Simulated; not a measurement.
# O12Sr4CuTe2, LDA: a self-consistent calculation at fixed positions

Program: an electronic-structure code (development build), plane waves with its own PAW datasets. The cell is a crystal's, with a point defect. It was generated, and needn't be a real material.

## Input

Lengths are in Å, energies in eV and positions fractional. Keys for the starting density, mixing and convergence are left out.

```yaml
crystal:
  lattice:
    - [-2.576997, 8.076787, 4.235523]
    - [5.389037, 0.092278, -0.026809]
    - [2.761554, 2.716336, -4.163465]
  atoms:
    - { symbol: O, position: [0.088145, 0.269274, 0.126653] }
    - { symbol: O, position: [0.611382, 0.293283, 0.602932] }
    - { symbol: O, position: [0.128995, 0.821072, 0.116377] }
    - { symbol: O, position: [0.655429, 0.797629, 0.692892] }
    - { symbol: O, position: [0.421727, 0.698254, 0.388112] }
    - { symbol: O, position: [0.915196, 0.701926, 0.896717] }
    - { symbol: O, position: [0.356356, 0.212257, 0.344876] }
    - { symbol: O, position: [0.848135, 0.238639, 0.866943] }
    - { symbol: O, position: [0.141121, 0.206201, 0.594515] }
    - { symbol: O, position: [0.626455, 0.241012, 0.066967] }
    - { symbol: O, position: [0.365172, 0.730731, 0.90876] }
    - { symbol: O, position: [0.856946, 0.710649, 0.448607] }
    - { symbol: Sr, position: [0.386247, 0.2467, 0.860866] }
    - { symbol: Sr, position: [0.849273, 0.231135, 0.40879] }
    - { symbol: Sr, position: [0.149208, 0.781552, 0.55939] }
    - { symbol: Sr, position: [0.639557, 0.77065, 0.139756] }
    - { symbol: Cu, position: [0.494919, 0.008665, 0.500962], spin: 1.0 }
    - { symbol: Te, position: [0.233288, 0.465294, 0.292923] }
    - { symbol: Te, position: [0.753454, 0.484975, 0.771858] }
kpoints:
  mp_grid: { grid: [2, 4, 4], shift: [0.5, 0.0, 0.5] }
magnetization:
  spin_polarized: true
scf:
  occupations: { method: methfessel_paxton, width: 0.0102 }
hamiltonian:
  pseudopotentials: { kind: paw }
  xc: lda
basis:
  ecutwfc: 420
```

## Result

- Free energy: -40648.3088 eV per cell, -2139.3847 eV per atom (its zero depends on the PAW datasets)
- Energy extrapolated to zero smearing: -40648.3087 eV per cell
- Valence electrons: 163
- k-points at the start of the run: 16
- Spin: collinear
- Total spin moment of the cell: about 0.5 μB

Electrons near each atom are the smooth valence density's integral over a sphere (radii in Å: O 0.95, Sr 1.40, Cu 1.40, Te 1.40). The spheres may overlap, only waves up to 11 Å⁻¹ are summed, and the values aren't ionic charges. The spin moments are the program's own, from other spheres that don't overlap.

| Atom | Electrons | Spin moment, μB |
|---|---|---|
| O 1 | 5.51 | -0.02 |
| O 2 | 5.72 | 0.00 |
| O 3 | 5.43 | 0.12 |
| O 4 | 5.69 | 0.03 |
| O 5 | 5.62 | -0.03 |
| O 6 | 5.50 | 0.41 |
| O 7 | 5.77 | -0.04 |
| O 8 | 5.94 | 0.07 |
| O 9 | 5.89 | 0.00 |
| O 10 | 5.84 | 0.00 |
| O 11 | 5.56 | 0.00 |
| O 12 | 5.79 | 0.04 |
| Sr 13 | 8.10 | 0.00 |
| Sr 14 | 8.10 | 0.00 |
| Sr 15 | 8.17 | 0.00 |
| Sr 16 | 8.16 | 0.00 |
| Cu 17 | 19.05 | -0.15 |
| Te 18 | 15.45 | 0.00 |
| Te 19 | 16.61 | 0.00 |

Long-wave Fourier components of the smooth valence density, as its integral over the cell times exp(-iG·r), in electrons:

| h k l | d, Å | Re | Im |
|---|---|---|---|
| 1 0 0 | 9.114 | -18.0 | 2.12 |
| 0 0 1 | 4.913 | -19.5 | 1.41 |
| 0 1 1 | 4.693 | -15.0 | 0.17 |
| 2 0 0 | 4.557 | -11.1 | -1.89 |
| 1 -1 0 | 4.554 | -15.5 | -5.28 |
| 1 -1 -1 | 4.545 | -14.9 | 2.06 |
| 0 1 0 | 4.503 | -3.85 | -5.64 |
| 1 0 1 | 4.500 | -12.1 | 4.01 |
| 1 0 -1 | 4.168 | 36.1 | 7.66 |
| 1 1 1 | 3.878 | 30.4 | 1.95 |
| 2 -1 0 | 3.748 | 29.1 | -7.25 |
| 1 1 0 | 3.664 | -15.8 | -2.10 |
| 2 -1 -1 | 3.640 | -16.8 | -2.83 |
| 2 0 1 | 3.505 | -14.4 | -3.61 |

A later search on this cell and these settings reached a state 1.2 meV per atom lower, so the state above isn't the ground state.
